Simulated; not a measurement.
# Tm2As2O8, a composed functional: a self-consistent calculation at fixed positions

Program: an electronic-structure code (development build), plane waves with its own PAW datasets. The cell is a known structure type with other elements put in, at an estimated volume. It was generated, and needn't be a real material.

## Input

Lengths are in Å, energies in eV and positions fractional. Keys for the starting density, mixing and convergence are left out.

```yaml
crystal:
  lattice:
    - [-3.474421, 3.474421, 3.113429]
    - [3.474421, -3.474421, 3.113429]
    - [3.474421, 3.474421, -3.113429]
  atoms:
    - { symbol: Tm, position: [0.875, 0.125, 0.75] }
    - { symbol: Tm, position: [0.125, 0.875, 0.25] }
    - { symbol: As, position: [0.625, 0.375, 0.25] }
    - { symbol: As, position: [0.375, 0.625, 0.75] }
    - { symbol: O, position: [0.6322, 0.1989, 0.4333] }
    - { symbol: O, position: [0.1989, 0.2656, 0.5667] }
    - { symbol: O, position: [0.2656, 0.1989, 0.0667] }
    - { symbol: O, position: [0.1989, 0.6322, 0.9333] }
    - { symbol: O, position: [0.3678, 0.8011, 0.5667] }
    - { symbol: O, position: [0.8011, 0.3678, 0.0667] }
    - { symbol: O, position: [0.7344, 0.8011, 0.9333] }
    - { symbol: O, position: [0.8011, 0.7344, 0.4333] }
kpoints:
  mp_grid: { grid: [4, 4, 4], shift: [0.5, 0.5, 0.5] }
magnetization:
  spin_polarized: false
scf:
  occupations: { method: fermi_dirac }
  lower_state_search: "off"
hamiltonian:
  pseudopotentials: { kind: paw }
  xc: { exchange: pbe, correlation: vwn5 }
total_charge: -1
basis:
  ecutwfc: 420
```

## Result

- Free energy: -40369.9493 eV per cell, -3364.1624 eV per atom (its zero depends on the PAW datasets)
- Energy extrapolated to zero smearing: -40369.4872 eV per cell
- Valence electrons: 125
- k-points at the start of the run: 11
- Spin: not polarised

Electrons near each atom are the smooth valence density's integral over a sphere (radii in Å: Tm 1.40, As 1.40, O 0.95). The spheres may overlap, only waves up to 11 Å⁻¹ are summed, and the values aren't ionic charges.

| Atom | Electrons |
|---|---|
| Tm 1 | 21.09 |
| Tm 2 | 21.09 |
| As 3 | 17.03 |
| As 4 | 17.03 |
| O 5 | 5.89 |
| O 6 | 5.89 |
| O 7 | 5.89 |
| O 8 | 5.89 |
| O 9 | 5.89 |
| O 10 | 5.89 |
| O 11 | 5.89 |
| O 12 | 5.89 |

Long-wave Fourier components of the smooth valence density, as its integral over the cell times exp(-iG·r), in electrons:

| h k l | d, Å | Re | Im |
|---|---|---|---|
| 0 1 0 | 4.637 | 8.36 | 0.00 |
| 0 1 -1 | 4.637 | -8.36 | 0.00 |
| 1 0 0 | 4.637 | 8.36 | 0.00 |
| 1 0 -1 | 4.637 | 8.36 | 0.00 |
| 1 -1 -1 | 3.474 | 61.8 | 0.00 |
| 1 -1 1 | 3.474 | -61.8 | 0.00 |
| 1 -2 0 | 2.781 | 2.14 | 0.00 |
| 0 1 1 | 2.781 | -2.14 | 0.00 |
| 0 1 -2 | 2.781 | 2.14 | 0.00 |
| 1 0 1 | 2.781 | 2.14 | 0.00 |
| 1 0 -2 | 2.781 | 2.14 | 0.00 |
| 1 -2 1 | 2.781 | 2.14 | 0.00 |
| 2 -1 0 | 2.781 | 2.14 | 0.00 |
| 2 -1 -1 | 2.781 | -2.14 | 0.00 |

This state isn't known to be the ground state.
